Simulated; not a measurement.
# Rb3Au3Hg2, r2SCAN with spin-orbit coupling: a self-consistent calculation at fixed positions

Program: an electronic-structure code (development build), plane waves with its own PAW datasets. The cell is a known structure type with other elements put in, at an estimated volume. It was generated, and needn't be a real material.

## Input

Lengths are in Å, energies in eV and positions fractional. Keys for the starting density, mixing and convergence are left out.

```yaml
crystal:
  lattice:
    - [3.188238, 5.522188, 0.0]
    - [-3.188238, 5.522188, 0.0]
    - [-3.188238, 1.840726, 7.15535]
  atoms:
    - { symbol: Rb, position: [0.5, 0.0, 0.5] }
    - { symbol: Rb, position: [0.0813, 0.8374, 0.2439] }
    - { symbol: Rb, position: [0.9187, 0.1626, 0.7561] }
    - { symbol: Au, position: [0.5, 0.5, 0.0] }
    - { symbol: Au, position: [0.0, 0.5, 0.0] }
    - { symbol: Au, position: [0.5, 0.0, 0.0] }
    - { symbol: Hg, position: [0.2471, 0.5058, 0.7413] }
    - { symbol: Hg, position: [0.7529, 0.4942, 0.2587] }
kpoints:
  mp_grid: { grid: [4, 4, 3], shift: [0.0, 0.0, 0.0] }
magnetization:
  noncollinear: true
  spin_orbit: true
scf:
  occupations: { method: fermi_dirac }
hamiltonian:
  pseudopotentials: { kind: paw_fr }
  xc: r2scan
basis:
  ecutwfc: 500
```

## Result

- Free energy: -76844.7439 eV per cell, -9605.5930 eV per atom (its zero depends on the PAW datasets)
- Energy extrapolated to zero smearing: -76844.7231 eV per cell
- Valence electrons: 124
- k-points at the start of the run: 17
- Spin: spinor wavefunctions, with every site's spin moment under 0.01 μB

Electrons near each atom are the smooth valence density's integral over a sphere (radii in Å: Rb 1.40, Au 1.40, Hg 1.40). The spheres may overlap, only waves up to 11 Å⁻¹ are summed, and the values aren't ionic charges.

| Atom | Electrons |
|---|---|
| Rb 1 | 7.44 |
| Rb 2 | 7.47 |
| Rb 3 | 7.47 |
| Au 4 | 17.89 |
| Au 5 | 17.89 |
| Au 6 | 17.89 |
| Hg 7 | 18.78 |
| Hg 8 | 18.78 |

Long-wave Fourier components of the smooth valence density, as its integral over the cell times exp(-iG·r), in electrons:

| h k l | d, Å | Re | Im |
|---|---|---|---|
| 0 0 1 | 7.155 | 43.3 | 0.00 |
| 0 1 1 | 5.348 | -10.6 | 0.00 |
| 1 0 0 | 5.348 | -10.6 | 0.00 |
| 1 1 0 | 5.348 | -10.6 | 0.00 |
| 1 0 -1 | 4.910 | -35.9 | 0.00 |
| 0 1 0 | 4.910 | -35.9 | 0.00 |
| 1 1 1 | 4.910 | -35.9 | 0.00 |
| 1 0 1 | 3.849 | 15.9 | 0.00 |
| 0 1 2 | 3.849 | 15.9 | 0.00 |
| 1 1 -1 | 3.849 | 15.9 | 0.00 |
| 0 0 2 | 3.578 | 7.07 | 0.00 |
| 1 0 -2 | 3.389 | -22.9 | 0.00 |
| 0 1 -1 | 3.389 | -22.8 | 0.00 |
| 1 1 2 | 3.389 | -22.9 | 0.00 |

This state isn't known to be the ground state.
